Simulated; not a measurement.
# Na4I2Ge2, PBEsol: a self-consistent calculation at fixed positions

Program: an electronic-structure code (development build), plane waves with its own PAW datasets. The cell is a known structure type with other elements put in, then strained and with its atoms displaced. It was generated, and needn't be a real material.

## Input

Lengths are in Å, energies in eV and positions fractional. Keys for the starting density, mixing and convergence are left out.

```yaml
crystal:
  lattice:
    - [5.466679, 0.003235, 0.00121]
    - [-2.730538, 4.73675, -0.005105]
    - [0.002419, -0.010391, 10.988911]
  atoms:
    - { symbol: Na, position: [0.326312, 0.644637, 0.607357] }
    - { symbol: Na, position: [0.658437, 0.305843, 0.067702] }
    - { symbol: Na, position: [0.345, 0.65976, 0.919928] }
    - { symbol: Na, position: [0.6604, 0.30293, 0.399958] }
    - { symbol: I, position: [0.987448, 0.994024, 0.25167] }
    - { symbol: I, position: [0.959555, 0.940159, 0.752326] }
    - { symbol: Ge, position: [0.286889, 0.659687, 0.2426] }
    - { symbol: Ge, position: [0.701845, 0.309856, 0.780296] }
kpoints:
  mp_grid: { grid: [4, 4, 2], shift: [0.5, 0.5, 0.5] }
magnetization:
  spin_polarized: false
scf:
  occupations: { method: gaussian, width: 0.0122 }
  lower_state_search: "off"
hamiltonian:
  pseudopotentials: { kind: paw }
  xc: pbesol
basis:
  ecutwfc: 420
```

## Result

- Free energy: -29274.9555 eV per cell, -3659.3694 eV per atom (its zero depends on the PAW datasets)
- Energy extrapolated to zero smearing: -29274.9549 eV per cell
- Valence electrons: 98
- k-points at the start of the run: 16
- Spin: not polarised

Electrons near each atom are the smooth valence density's integral over a sphere (radii in Å: Na 1.40, I 1.40, Ge 1.40). The spheres may overlap, only waves up to 11 Å⁻¹ are summed, and the values aren't ionic charges.

| Atom | Electrons |
|---|---|
| Na 1 | 8.15 |
| Na 2 | 8.19 |
| Na 3 | 8.18 |
| Na 4 | 8.14 |
| I 5 | 15.03 |
| I 6 | 15.04 |
| Ge 7 | 12.53 |
| Ge 8 | 12.58 |

Long-wave Fourier components of the smooth valence density, as its integral over the cell times exp(-iG·r), in electrons:

| h k l | d, Å | Re | Im |
|---|---|---|---|
| 0 0 1 | 10.989 | 5.00 | 0.69 |
| 0 0 2 | 5.494 | -38.5 | 4.70 |
| 0 1 0 | 4.738 | 1.46 | 2.49 |
| 1 0 0 | 4.738 | 4.34 | 4.01 |
| 1 -1 0 | 4.733 | -6.23 | 1.87 |
| 0 1 -1 | 4.354 | -3.54 | -0.09 |
| 1 0 -1 | 4.351 | 8.53 | 3.24 |
| 1 0 1 | 4.350 | -12.9 | 0.68 |
| 1 -1 1 | 4.349 | 1.51 | -0.68 |
| 0 1 1 | 4.348 | 0.78 | -2.50 |
| 1 -1 -1 | 4.345 | -6.56 | -1.40 |
| 0 0 3 | 3.663 | 0.61 | 1.44 |
| 0 1 -2 | 3.592 | -24.5 | -6.72 |
| 1 0 -2 | 3.589 | -16.8 | -0.49 |

This state isn't known to be the ground state.
